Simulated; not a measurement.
# SnH6K2O6, PBE: a self-consistent calculation at fixed positions

Program: an electronic-structure code (development build), plane waves with its own PAW datasets. The cell is disordered. It was generated, and needn't be a real material.

## Input

Lengths are in Å, energies in eV and positions fractional. Keys for the starting density, mixing and convergence are left out.

```yaml
crystal:
  lattice:
    - [6.30515, -0.065981, 0.342926]
    - [-0.039269, 4.319606, 0.761937]
    - [1.025999, 0.180733, 6.429877]
  atoms:
    - { symbol: Sn, position: [0.509617, 0.822298, 0.450855] }
    - { symbol: H, position: [0.149121, 0.364497, 0.687531] }
    - { symbol: H, position: [0.220051, 0.127219, 0.591517] }
    - { symbol: H, position: [0.448947, 0.537076, 0.242693] }
    - { symbol: H, position: [0.348828, 0.264524, 0.224373] }
    - { symbol: H, position: [0.342807, 0.266032, 0.772255] }
    - { symbol: H, position: [0.467337, 0.345287, 0.45406] }
    - { symbol: K, position: [0.948277, 0.332984, 0.364705] }
    - { symbol: K, position: [0.670465, 0.162122, 0.942278] }
    - { symbol: O, position: [0.03031, 0.913987, 0.088381] }
    - { symbol: O, position: [0.306791, 0.904654, 0.778188] }
    - { symbol: O, position: [0.389882, 0.641064, 0.999555] }
    - { symbol: O, position: [0.061871, 0.806884, 0.690359] }
    - { symbol: O, position: [0.795041, 0.748528, 0.631222] }
    - { symbol: O, position: [0.127872, 0.308159, 0.939948] }
kpoints:
  mp_grid: { grid: [3, 4, 3], shift: [0.0, 0.5, 0.5] }
magnetization:
  spin_polarized: false
scf:
  occupations: { method: fermi_dirac }
  lower_state_search: "off"
hamiltonian:
  pseudopotentials: { kind: paw }
  xc: pbe
basis:
  ecutwfc: 420
```

## Result

- Free energy: -12577.8498 eV per cell, -838.5233 eV per atom (its zero depends on the PAW datasets)
- Energy extrapolated to zero smearing: -12577.7640 eV per cell
- Valence electrons: 74
- k-points at the start of the run: 18
- Spin: not polarised

Electrons near each atom are the smooth valence density's integral over a sphere (radii in Å: Sn 1.40, H 0.66, K 1.40, O 0.95). The spheres may overlap, only waves up to 11 Å⁻¹ are summed, and the values aren't ionic charges.

| Atom | Electrons |
|---|---|
| Sn 1 | 12.08 |
| H 2 | 0.50 |
| H 3 | 0.52 |
| H 4 | 0.53 |
| H 5 | 0.51 |
| H 6 | 0.46 |
| H 7 | 0.57 |
| K 8 | 7.87 |
| K 9 | 7.87 |
| O 10 | 5.28 |
| O 11 | 5.41 |
| O 12 | 5.30 |
| O 13 | 5.28 |
| O 14 | 5.42 |
| O 15 | 5.29 |

Long-wave Fourier components of the smooth valence density, as its integral over the cell times exp(-iG·r), in electrons:

| h k l | d, Å | Re | Im |
|---|---|---|---|
| 0 0 1 | 6.234 | -0.09 | 7.42 |
| 1 0 0 | 6.164 | -0.40 | -4.19 |
| 1 0 1 | 4.953 | 7.99 | -5.93 |
| 0 1 0 | 4.294 | 8.77 | 9.93 |
| 1 0 -1 | 3.974 | -0.16 | -8.06 |
| 0 1 1 | 3.931 | -6.51 | -6.12 |
| 1 -1 0 | 3.615 | -4.49 | 9.21 |
| 1 1 1 | 3.454 | 8.55 | 9.85 |
| 1 1 0 | 3.438 | 0.63 | -8.18 |
| 0 1 -1 | 3.241 | 5.93 | -15.0 |
| 1 -1 -1 | 3.190 | -8.28 | -1.47 |
| 0 0 2 | 3.117 | 10.7 | 5.89 |
| 2 0 0 | 3.082 | 10.4 | -0.69 |
| 1 -1 1 | 3.069 | 10.0 | -0.95 |

This state isn't known to be the ground state.
